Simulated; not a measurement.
# Pt5La, a composed functional: a self-consistent calculation at fixed positions

Program: an electronic-structure code (development build), plane waves with its own PAW datasets. The cell is strained, with displaced atoms. It was generated, and needn't be a real material.

## Input

Lengths are in Å, energies in eV and positions fractional. Keys for the starting density, mixing and convergence are left out.

```yaml
crystal:
  lattice:
    - [5.494216, -0.068884, 0.145095]
    - [-2.806763, 4.770535, -0.200083]
    - [0.118056, -0.119822, 4.452566]
  atoms:
    - { symbol: Pt, position: [0.352403, 0.674244, 0.980117] }
    - { symbol: Pt, position: [0.660378, 0.314841, 0.008996] }
    - { symbol: Pt, position: [0.485444, 0.991709, 0.470427] }
    - { symbol: Pt, position: [0.484123, 0.478819, 0.478399] }
    - { symbol: Pt, position: [0.989919, 0.514654, 0.527963] }
    - { symbol: La, position: [0.00159, 0.00909, 0.026269] }
kpoints:
  mp_grid: { grid: [4, 4, 4], shift: [0.0, 0.0, 0.0] }
magnetization:
  spin_polarized: false
scf:
  occupations: { method: fermi_dirac }
  lower_state_search: "off"
hamiltonian:
  pseudopotentials: { kind: paw }
  xc:
    exchange: { pbe: { weight: 1.0, kappa: 0.565, mu: 0.266 } }
    correlation: pbe
basis:
  ecutwfc: 420
```

## Result

- Free energy: -69185.2178 eV per cell, -11530.8696 eV per atom (its zero depends on the PAW datasets)
- Energy extrapolated to zero smearing: -69185.1517 eV per cell
- Valence electrons: 101
- k-points at the start of the run: 36
- Spin: not polarised

Electrons near each atom are the smooth valence density's integral over a sphere (radii in Å: Pt 1.40, La 1.40). The spheres may overlap, only waves up to 11 Å⁻¹ are summed, and the values aren't ionic charges.

| Atom | Electrons |
|---|---|
| Pt 1 | 17.07 |
| Pt 2 | 17.10 |
| Pt 3 | 17.10 |
| Pt 4 | 17.07 |
| Pt 5 | 17.04 |
| La 6 | 8.16 |

Long-wave Fourier components of the smooth valence density, as its integral over the cell times exp(-iG·r), in electrons:

| h k l | d, Å | Re | Im |
|---|---|---|---|
| 1 -1 0 | 4.795 | -22.0 | -1.89 |
| 0 1 0 | 4.730 | -19.8 | -0.67 |
| 1 0 0 | 4.700 | -23.9 | -1.27 |
| 0 0 1 | 4.443 | -7.05 | -2.19 |
| 1 -1 1 | 3.383 | 2.64 | 1.20 |
| 0 1 -1 | 3.327 | 8.44 | 3.06 |
| 1 0 1 | 3.259 | 3.97 | 6.49 |
| 1 0 -1 | 3.200 | 1.42 | -2.44 |
| 0 1 1 | 3.156 | 3.54 | -4.43 |
| 1 -1 -1 | 3.148 | 5.44 | 5.90 |
| 1 -2 0 | 2.762 | 12.8 | 2.42 |
| 2 -1 0 | 2.744 | 13.0 | -3.68 |
| 1 1 0 | 2.707 | 12.4 | 0.80 |
| 1 -2 1 | 2.425 | 27.9 | -0.81 |

This state isn't known to be the ground state.
